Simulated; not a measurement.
# Eu2Co2, PBE: a self-consistent calculation at fixed positions

Program: an electronic-structure code (development build), plane waves with its own PAW datasets. The cell is a known structure type with other elements put in, at an estimated volume. It was generated, and needn't be a real material.

## Input

Lengths are in Å, energies in eV and positions fractional. Keys for the starting density, mixing and convergence are left out.

```yaml
crystal:
  lattice:
    - [0.0, 3.72224865, 3.72224865]
    - [3.72224865, 0.0, 3.72224865]
    - [3.72224865, 3.72224865, 0.0]
  atoms:
    - { symbol: Eu, position: [0.0, 0.0, 0.0], spin: 7.0 }
    - { symbol: Eu, position: [0.25, 0.25, 0.25], spin: 7.0 }
    - { symbol: Co, position: [0.5, 0.5, 0.5], spin: 3.0 }
    - { symbol: Co, position: [0.75, 0.75, 0.75], spin: 3.0 }
kpoints:
  mp_grid: { grid: [4, 4, 4], shift: [0.0, 0.0, 0.0] }
magnetization:
  spin_polarized: true
scf:
  occupations: { method: fermi_dirac }
hamiltonian:
  pseudopotentials: { kind: paw }
  xc: pbe
basis:
  ecutwfc: 420
```

## Result

- Free energy: -27782.8020 eV per cell, -6945.7005 eV per atom (its zero depends on the PAW datasets)
- Energy extrapolated to zero smearing: -27782.6418 eV per cell
- Valence electrons: 68
- k-points at the start of the run: 8
- Spin: collinear
- Total spin moment of the cell: about 11.4 μB

Electrons near each atom are the smooth valence density's integral over a sphere (radii in Å: Eu 1.40, Co 1.39). The spheres may overlap, only waves up to 11 Å⁻¹ are summed, and the values aren't ionic charges. The spin moments are the program's own, from other spheres that don't overlap.

| Atom | Electrons | Spin moment, μB |
|---|---|---|
| Eu 1 | 14.94 | 6.98 |
| Eu 2 | 14.94 | 6.98 |
| Co 3 | 15.99 | -1.82 |
| Co 4 | 15.99 | -1.82 |

Long-wave Fourier components of the smooth valence density, as its integral over the cell times exp(-iG·r), in electrons:

| h k l | d, Å | Re | Im |
|---|---|---|---|
| 0 0 1 | 4.298 | -2.10 | 2.10 |
| 0 1 0 | 4.298 | -2.10 | 2.10 |
| 1 0 0 | 4.298 | -2.10 | 2.10 |
| 1 1 1 | 4.298 | -2.10 | -2.10 |
| 0 1 -1 | 2.632 | 40.4 | 0.00 |
| 1 0 -1 | 2.632 | 40.4 | 0.00 |
| 1 1 2 | 2.632 | 40.4 | 0.00 |
| 1 -1 0 | 2.632 | 40.4 | 0.00 |
| 1 2 1 | 2.632 | 40.4 | 0.00 |
| 2 1 1 | 2.632 | 40.4 | 0.00 |
| 0 1 2 | 2.245 | -3.33 | -3.33 |
| 0 2 1 | 2.245 | -3.33 | -3.33 |
| 1 0 2 | 2.245 | -3.33 | -3.33 |
| 1 1 -1 | 2.245 | -3.33 | 3.33 |

This state isn't known to be the ground state.
